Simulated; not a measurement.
# Be, a composed functional: a self-consistent calculation at fixed positions

Program: an electronic-structure code (development build), plane waves with its own PAW datasets. The cell is a known structure type with other elements put in, at an estimated volume. It was generated, and needn't be a real material.

## Input

Lengths are in Å, energies in eV and positions fractional. Keys for the starting density, mixing and convergence are left out.

```yaml
crystal:
  lattice:
    - [0.0, 1.635016, 1.635016]
    - [1.635016, 0.0, 1.635016]
    - [1.635016, 1.635016, 0.0]
  atoms:
    - { symbol: Be, position: [0.0, 0.0, 0.0] }
kpoints:
  mp_grid: { grid: [9, 9, 9], shift: [0.0, 0.0, 0.0] }
magnetization:
  spin_polarized: false
scf:
  occupations: { method: fermi_dirac, width: 0.0201 }
  lower_state_search: "off"
hamiltonian:
  pseudopotentials: { kind: paw }
  xc: { exchange: { rpbe: 0.49, rpw86: 0.51 }, correlation: pbe }
basis:
  ecutwfc: 420
```

## Result

- Free energy: -94.1131 eV per cell, -94.1131 eV per atom (its zero depends on the PAW datasets)
- Energy extrapolated to zero smearing: -94.1131 eV per cell
- Valence electrons: 2
- k-points at the start of the run: 35
- Spin: not polarised

Electrons near each atom are the smooth valence density's integral over a sphere (radii in Å: Be 1.31). The spheres may overlap, only waves up to 11 Å⁻¹ are summed, and the values aren't ionic charges.

| Atom | Electrons |
|---|---|
| Be 1 | 2.16 |

Long-wave Fourier components of the smooth valence density, as its integral over the cell times exp(-iG·r), in electrons:

| h k l | d, Å | Re | Im |
|---|---|---|---|
| 0 1 1 | 1.635 | -0.05 | 0.00 |
| 1 0 1 | 1.635 | -0.05 | 0.00 |
| 1 1 0 | 1.635 | -0.05 | 0.00 |
| 1 1 2 | 1.156 | -0.03 | 0.00 |
| 1 2 1 | 1.156 | -0.03 | 0.00 |
| 1 -1 0 | 1.156 | -0.03 | 0.00 |
| 2 1 1 | 1.156 | -0.03 | 0.00 |
| 0 1 -1 | 1.156 | -0.03 | 0.00 |
| 1 0 -1 | 1.156 | -0.03 | 0.00 |

This state isn't known to be the ground state.
